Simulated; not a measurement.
# GdPbAu, a composed functional: a self-consistent calculation at fixed positions

Program: an electronic-structure code (development build), plane waves with its own PAW datasets. The cell matches entry 1510160 of the Crystallography Open Database, at 1.024 times its volume per atom.

## Input

Lengths are in Å, energies in eV and positions fractional. Keys for the starting density, mixing and convergence are left out.

```yaml
crystal:
  lattice:
    - [0.0, 3.414345, 3.414345]
    - [3.414345, 0.0, 3.414345]
    - [3.414345, 3.414345, 0.0]
  atoms:
    - { symbol: Gd, position: [0.5, 0.5, 0.5] }
    - { symbol: Pb, position: [0.0, 0.0, 0.0] }
    - { symbol: Au, position: [0.25, 0.25, 0.25] }
kpoints:
  mp_grid: { grid: [3, 3, 3], shift: [0, 0, 0] }
magnetization:
  spin_polarized: false
scf:
  occupations: { method: fermi_dirac }
hamiltonian:
  pseudopotentials: { kind: paw }
  xc:
    exchange: hjs_pbesol
    correlation: pbesol
    exx: { coeff: 0.227, omega: 0.193 }
basis:
  ecutwfc: 420
```

## Result

The hybrid ran on the mesh above. Its free energy and density were then corrected to a 5×5×5 mesh, by adding the change that a PBEsol run showed between the two meshes.

- Free energy: -34084.0339 eV per cell, -11361.3446 eV per atom (its zero depends on the PAW datasets)
- Valence electrons: 51
- Spin: not polarised

Electrons near each atom are the smooth valence density's integral over a sphere (radii in Å: Gd 1.40, Pb 1.40, Au 1.40). The spheres may overlap, only waves up to 11 Å⁻¹ are summed, and the values aren't ionic charges.

| Atom | Electrons |
|---|---|
| Gd 1 | 15.90 |
| Pb 2 | 12.13 |
| Au 3 | 17.98 |

Long-wave Fourier components of the smooth valence density, as the integral over the cell of the density times exp(-iG·r), in electrons:

| h k l | d, Å | Re | Im |
|---|---|---|---|
| 0 0 1 | 3.942 | -3.28 | -14.3 |
| 0 1 0 | 3.942 | -3.28 | -14.3 |
| 1 0 0 | 3.942 | -3.28 | -14.3 |
| 1 1 1 | 3.942 | -3.28 | 14.3 |
| 0 1 1 | 3.414 | 7.16 | 0.00 |
| 1 0 1 | 3.414 | 7.16 | 0.00 |
| 1 1 0 | 3.414 | 7.16 | 0.00 |
| 0 1 -1 | 2.414 | 23.6 | 0.00 |
| 1 0 -1 | 2.414 | 23.6 | 0.00 |
| 1 1 2 | 2.414 | 23.6 | 0.00 |
| 1 2 1 | 2.414 | 23.6 | 0.00 |
| 1 -1 0 | 2.414 | 23.6 | 0.00 |
| 2 1 1 | 2.414 | 23.6 | 0.00 |
| 0 1 2 | 2.059 | -2.55 | 7.30 |

A later search on this cell and these settings reached a lower state, so the state above isn't the ground state. Spin polarisation was switched off, and a magnetic state may lie much lower.
